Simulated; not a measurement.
# Fe2B4, PBE: a self-consistent calculation at fixed positions

Program: an electronic-structure code (development build), plane waves with its own PAW datasets. The cell is a known structure type with other elements put in, then strained and with its atoms displaced. It was generated, and needn't be a real material.

## Input

Lengths are in Å, energies in eV and positions fractional. Keys for the starting density, mixing and convergence are left out.

```yaml
crystal:
  lattice:
    - [4.537888, -0.019088, -0.1137]
    - [-0.011704, 2.679269, -0.02698]
    - [-0.099427, -0.038478, 3.894496]
  atoms:
    - { symbol: Fe, position: [0.283381, 0.249167, 0.15184] }
    - { symbol: Fe, position: [0.76781, 0.792788, 0.828012] }
    - { symbol: B, position: [0.096801, 0.234056, 0.650552] }
    - { symbol: B, position: [0.45816, 0.266144, 0.637224] }
    - { symbol: B, position: [0.554845, 0.702, 0.327493] }
    - { symbol: B, position: [0.939425, 0.688167, 0.34293] }
kpoints:
  mp_grid: { grid: [4, 7, 5], shift: [0.0, 0.5, 0.0] }
magnetization:
  spin_polarized: false
scf:
  occupations: { method: fermi_dirac }
  lower_state_search: "off"
hamiltonian:
  pseudopotentials: { kind: paw }
  xc: pbe
basis:
  ecutwfc: 420
```

## Result

- Free energy: -9585.2501 eV per cell, -1597.5417 eV per atom (its zero depends on the PAW datasets)
- Energy extrapolated to zero smearing: -9585.2223 eV per cell
- Valence electrons: 44
- k-points at the start of the run: 71
- Spin: not polarised

Electrons near each atom are the smooth valence density's integral over a sphere (radii in Å: Fe 1.40, B 1.15). The spheres may overlap, only waves up to 11 Å⁻¹ are summed, and the values aren't ionic charges.

| Atom | Electrons |
|---|---|
| Fe 1 | 16.89 |
| Fe 2 | 16.63 |
| B 3 | 3.33 |
| B 4 | 3.50 |
| B 5 | 3.56 |
| B 6 | 3.17 |

Long-wave Fourier components of the smooth valence density, as its integral over the cell times exp(-iG·r), in electrons:

| h k l | d, Å | Re | Im |
|---|---|---|---|
| 1 0 0 | 4.533 | -1.70 | -0.05 |
| 0 0 1 | 3.890 | 9.32 | 0.59 |
| 1 0 -1 | 3.029 | 16.9 | -4.05 |
| 1 0 1 | 2.881 | -17.7 | 2.12 |
| 0 1 0 | 2.679 | 2.08 | -0.55 |
| 1 -1 0 | 2.316 | 20.2 | -0.84 |
| 1 1 0 | 2.297 | -19.2 | 5.33 |
| 2 0 0 | 2.267 | -15.6 | 5.65 |
| 0 1 -1 | 2.228 | 14.5 | -3.54 |
| 0 1 1 | 2.186 | -11.5 | 1.64 |
| 1 1 -1 | 2.016 | -6.40 | 2.54 |
| 2 0 -1 | 2.003 | -10.3 | 4.06 |
| 1 -1 -1 | 1.997 | 10.6 | -0.99 |
| 1 -1 1 | 1.983 | 5.41 | 0.49 |

This state isn't known to be the ground state.
